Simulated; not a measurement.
# CeCu5, PBE: a self-consistent calculation at fixed positions

Program: an electronic-structure code (development build), plane waves with its own PAW datasets. The cell matches entry 1524545 of the Crystallography Open Database, at 1.047 times its volume per atom.

## Input

Lengths are in Å, energies in eV and positions fractional. Keys for the starting density, mixing and convergence are left out.

```yaml
crystal:
  lattice:
    - [5.21087088, 0.0, 0.0]
    - [-2.60543544, 4.51275027, 0.0]
    - [0.0, 0.0, 4.18819558]
  atoms:
    - { symbol: Ce, position: [0.0, 0.0, 0.0], spin: -0.07 }
    - { symbol: Cu, position: [0.3333, 0.6667, 0.0], spin: -4.05 }
    - { symbol: Cu, position: [0.6666, 0.3333, 0.0], spin: -4.05 }
    - { symbol: Cu, position: [0.5, 0.0, 0.5], spin: -4.05 }
    - { symbol: Cu, position: [0.5, 0.5, 0.5], spin: 4.05 }
    - { symbol: Cu, position: [0.0, 0.5, 0.5], spin: 4.05 }
kpoints:
  mp_grid: { grid: [4, 4, 4], shift: [0.0, 0.0, 0.0] }
magnetization:
  spin_polarized: true
scf:
  occupations: { method: gaussian, width: 0.234 }
hamiltonian:
  pseudopotentials: { kind: paw }
  xc: pbe
basis:
  ecutwfc: 420
```

## Result

- Free energy: -39702.1663 eV per cell, -6617.0277 eV per atom (its zero depends on the PAW datasets)
- Energy extrapolated to zero smearing: -39702.0392 eV per cell
- Valence electrons: 107
- k-points at the start of the run: 21
- Spin: collinear
- Total spin moment of the cell: about -1.1 μB

Electrons near each atom are the smooth valence density's integral over a sphere (radii in Å: Ce 1.40, Cu 1.40). The spheres may overlap, only waves up to 11 Å⁻¹ are summed, and the values aren't ionic charges. The spin moments are the program's own, from other spheres that don't overlap.

| Atom | Electrons | Spin moment, μB |
|---|---|---|
| Ce 1 | 9.24 | -0.83 |
| Cu 2 | 18.59 | -0.01 |
| Cu 3 | 18.59 | -0.01 |
| Cu 4 | 18.57 | -0.01 |
| Cu 5 | 18.57 | -0.01 |
| Cu 6 | 18.57 | -0.01 |

Long-wave Fourier components of the smooth valence density, as its integral over the cell times exp(-iG·r), in electrons:

| h k l | d, Å | Re | Im |
|---|---|---|---|
| 0 1 0 | 4.513 | -25.9 | 0.00 |
| 1 0 0 | 4.513 | -25.9 | -0.01 |
| 1 -1 0 | 4.513 | -25.9 | -0.01 |
| 0 0 1 | 4.188 | -9.32 | 0.00 |
| 0 1 1 | 3.070 | 4.75 | 0.00 |
| 0 1 -1 | 3.070 | 4.75 | 0.00 |
| 1 0 1 | 3.070 | 4.74 | 0.00 |
| 1 0 -1 | 3.070 | 4.74 | 0.00 |
| 1 -1 1 | 3.070 | 4.74 | 0.00 |
| 1 -1 -1 | 3.070 | 4.74 | 0.00 |
| 1 1 0 | 2.605 | 17.0 | 0.01 |
| 1 -2 0 | 2.605 | 17.0 | 0.01 |
| 2 -1 0 | 2.605 | 17.0 | 0.02 |
| 0 2 0 | 2.256 | 27.2 | 0.00 |

This state isn't known to be the ground state. An open f shell has many self-consistent states, and a run often ends in a higher one.
